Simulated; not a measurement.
# RePd2, PBE: a self-consistent calculation at fixed positions

Program: an electronic-structure code (development build), plane waves with its own PAW datasets. The cell is a known structure type with other elements put in, then strained and with its atoms displaced. It was generated, and needn't be a real material.

## Input

Lengths are in Å, energies in eV and positions fractional. Keys for the starting density, mixing and convergence are left out.

```yaml
crystal:
  lattice:
    - [-0.011616, 3.288461, -0.005791]
    - [3.281219, -0.011616, 0.003103]
    - [1.63104, 1.645443, -3.973248]
  atoms:
    - { symbol: Re, position: [0.9364, 0.968273, 0.028484] }
    - { symbol: Pd, position: [0.371347, 0.269096, 0.311439] }
    - { symbol: Pd, position: [0.628312, 0.600482, 0.703887] }
kpoints:
  mp_grid: { grid: [6, 6, 5], shift: [0.0, 0.5, 0.5] }
magnetization:
  spin_polarized: false
scf:
  occupations: { method: fermi_dirac }
  lower_state_search: "off"
hamiltonian:
  pseudopotentials: { kind: paw }
  xc: pbe
basis:
  ecutwfc: 420
```

## Result

- Free energy: -24811.8453 eV per cell, -8270.6151 eV per atom (its zero depends on the PAW datasets)
- Energy extrapolated to zero smearing: -24811.7891 eV per cell
- Valence electrons: 51
- k-points at the start of the run: 90
- Spin: not polarised

Electrons near each atom are the smooth valence density's integral over a sphere (radii in Å: Re 1.40, Pd 1.40). The spheres may overlap, only waves up to 11 Å⁻¹ are summed, and the values aren't ionic charges.

| Atom | Electrons |
|---|---|
| Re 1 | 13.84 |
| Pd 2 | 17.90 |
| Pd 3 | 17.74 |

Long-wave Fourier components of the smooth valence density, as its integral over the cell times exp(-iG·r), in electrons:

| h k l | d, Å | Re | Im |
|---|---|---|---|
| 0 0 1 | 3.972 | 1.09 | -1.40 |
| 1 0 1 | 3.042 | -2.51 | 2.32 |
| 0 1 0 | 3.035 | -2.75 | -3.09 |
| 1 0 0 | 3.035 | -8.60 | 3.25 |
| 0 1 1 | 3.031 | -5.89 | -5.23 |
| 1 -1 0 | 2.331 | 21.9 | -5.83 |
| 1 1 1 | 2.314 | 22.0 | 8.71 |
| 1 0 2 | 2.066 | 20.0 | -1.26 |
| 0 1 -1 | 2.062 | 18.0 | 8.46 |
| 1 0 -1 | 2.059 | 17.9 | 3.29 |
| 0 1 2 | 2.059 | 18.3 | 3.67 |
| 1 -1 1 | 2.014 | -2.66 | 3.65 |
| 1 -1 -1 | 2.007 | 2.81 | 2.24 |
| 1 1 2 | 2.001 | -1.02 | -0.70 |

This state isn't known to be the ground state.
